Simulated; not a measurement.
# Zn4Bi4, PBEsol: a self-consistent calculation at fixed positions

Program: an electronic-structure code (development build), plane waves with its own PAW datasets. The cell is a crystal's, with a point defect. It was generated, and needn't be a real material.

## Input

Lengths are in Å, energies in eV and positions fractional. Keys for the starting density, mixing and convergence are left out.

```yaml
crystal:
  lattice:
    - [6.91326, 4.048196, 0.038772]
    - [-2.27541, 3.997949, -0.026506]
    - [2.371542, 4.004111, 7.358479]
  atoms:
    - { symbol: Zn, position: [0.448441, 0.845107, 0.411287] }
    - { symbol: Bi, position: [0.932125, 0.298317, 0.377536] }
    - { symbol: Bi, position: [0.390616, 0.985887, 0.878306] }
    - { symbol: Bi, position: [0.886939, 0.559666, 0.903365] }
    - { symbol: Zn, position: [0.152727, 0.421119, 0.031089] }
    - { symbol: Zn, position: [0.651305, 0.980996, 0.977742] }
    - { symbol: Bi, position: [0.065859, 0.777411, 0.524973] }
    - { symbol: Zn, position: [0.614312, 0.286455, 0.479556] }
kpoints:
  mp_grid: { grid: [3, 4, 3], shift: [0.5, 0.5, 0.5] }
magnetization:
  spin_polarized: false
scf:
  occupations: { method: fermi_dirac, width: 0.0239 }
  lower_state_search: "off"
hamiltonian:
  pseudopotentials: { kind: paw }
  xc: pbesol
basis:
  ecutwfc: 420
```

## Result

- Free energy: -62087.2084 eV per cell, -7760.9011 eV per atom (its zero depends on the PAW datasets)
- Energy extrapolated to zero smearing: -62087.2026 eV per cell
- Valence electrons: 108
- k-points at the start of the run: 18
- Spin: not polarised

Electrons near each atom are the smooth valence density's integral over a sphere (radii in Å: Zn 1.40, Bi 1.40). The spheres may overlap, only waves up to 11 Å⁻¹ are summed, and the values aren't ionic charges.

| Atom | Electrons |
|---|---|
| Zn 1 | 10.93 |
| Bi 2 | 13.08 |
| Bi 3 | 12.85 |
| Bi 4 | 12.90 |
| Zn 5 | 11.16 |
| Zn 6 | 11.10 |
| Bi 7 | 12.90 |
| Zn 8 | 11.31 |

Long-wave Fourier components of the smooth valence density, as its integral over the cell times exp(-iG·r), in electrons:

| h k l | d, Å | Re | Im |
|---|---|---|---|
| 0 0 1 | 7.352 | -0.56 | 1.70 |
| 1 0 1 | 7.064 | -0.97 | -5.25 |
| 1 0 0 | 7.005 | 4.70 | 4.06 |
| 0 1 0 | 4.404 | 3.75 | 0.17 |
| 0 1 1 | 4.375 | -11.0 | 4.70 |
| 1 0 2 | 4.199 | -9.08 | -4.60 |
| 1 0 -1 | 4.162 | -1.38 | 0.38 |
| 1 1 1 | 4.010 | -45.7 | -4.86 |
| 2 0 1 | 4.005 | -27.8 | -1.32 |
| 1 -1 0 | 3.968 | -40.0 | -1.65 |
| 0 0 2 | 3.676 | 43.6 | 34.8 |
| 2 0 2 | 3.532 | -24.8 | -10.7 |
| 1 1 0 | 3.528 | -18.4 | -3.57 |
| 1 -1 1 | 3.514 | 19.6 | 13.7 |

This state isn't known to be the ground state.
